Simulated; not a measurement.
# Ba2Ga7Pd, r2SCAN: a self-consistent calculation at fixed positions

Program: an electronic-structure code (development build), plane waves with its own PAW datasets. The cell is a crystal's, with a point defect. It was generated, and needn't be a real material.

## Input

Lengths are in Å, energies in eV and positions fractional. Keys for the starting density, mixing and convergence are left out.

```yaml
crystal:
  lattice:
    - [-2.184497, 2.106775, 5.357066]
    - [4.359154, -0.027837, 0.007433]
    - [2.128822, 6.440766, -5.429806]
  atoms:
    - { symbol: Ba, position: [0.02649, 0.017876, 0.003402] }
    - { symbol: Ba, position: [0.490375, 0.956672, 0.493594] }
    - { symbol: Ga, position: [0.066756, 0.39334, 0.314724] }
    - { symbol: Ga, position: [0.590734, 0.3887, 0.819903] }
    - { symbol: Ga, position: [0.443168, 0.607808, 0.20593] }
    - { symbol: Pd, position: [0.946398, 0.631693, 0.699815] }
    - { symbol: Ga, position: [0.102578, 0.235446, 0.625566] }
    - { symbol: Ga, position: [0.633664, 0.275624, 0.123919] }
    - { symbol: Ga, position: [0.388982, 0.763296, 0.889099] }
    - { symbol: Ga, position: [0.898722, 0.814254, 0.383305] }
kpoints:
  mp_grid: { grid: [4, 5, 3], shift: [0.0, 0.5, 0.0] }
magnetization:
  spin_polarized: false
scf:
  occupations: { method: fermi_dirac }
  lower_state_search: "off"
hamiltonian:
  pseudopotentials: { kind: paw }
  xc: r2scan
basis:
  ecutwfc: 500
```

## Result

- Free energy: -45451.1147 eV per cell, -4545.1115 eV per atom (its zero depends on the PAW datasets)
- Energy extrapolated to zero smearing: -45451.0541 eV per cell
- Valence electrons: 129
- k-points at the start of the run: 31
- Spin: not polarised

Electrons near each atom are the smooth valence density's integral over a sphere (radii in Å: Ba 1.40, Ga 1.40, Pd 1.40). The spheres may overlap, only waves up to 11 Å⁻¹ are summed, and the values aren't ionic charges.

| Atom | Electrons |
|---|---|
| Ba 1 | 7.47 |
| Ba 2 | 7.48 |
| Ga 3 | 12.36 |
| Ga 4 | 12.24 |
| Ga 5 | 12.29 |
| Pd 6 | 17.53 |
| Ga 7 | 12.20 |
| Ga 8 | 12.21 |
| Ga 9 | 12.15 |
| Ga 10 | 12.23 |

Long-wave Fourier components of the smooth valence density, as its integral over the cell times exp(-iG·r), in electrons:

| h k l | d, Å | Re | Im |
|---|---|---|---|
| 0 0 1 | 7.988 | -1.14 | 3.38 |
| 1 0 0 | 5.449 | 6.75 | 2.23 |
| 1 0 -1 | 5.378 | -28.8 | -5.00 |
| 0 1 0 | 4.044 | -19.3 | 3.86 |
| 1 -1 -1 | 4.035 | -24.2 | -0.23 |
| 0 0 2 | 3.994 | -20.7 | 1.84 |
| 1 0 1 | 3.949 | -25.7 | 6.71 |
| 1 0 -2 | 3.869 | -5.40 | 1.09 |
| 1 -1 0 | 3.834 | 0.27 | -2.00 |
| 0 1 1 | 3.799 | -6.81 | -4.18 |
| 0 1 -1 | 3.444 | -0.28 | -1.18 |
| 1 -1 -2 | 3.408 | 4.76 | 3.57 |
| 1 -1 1 | 3.071 | 9.44 | -7.39 |
| 0 1 2 | 3.032 | 10.2 | 1.69 |

This state isn't known to be the ground state.
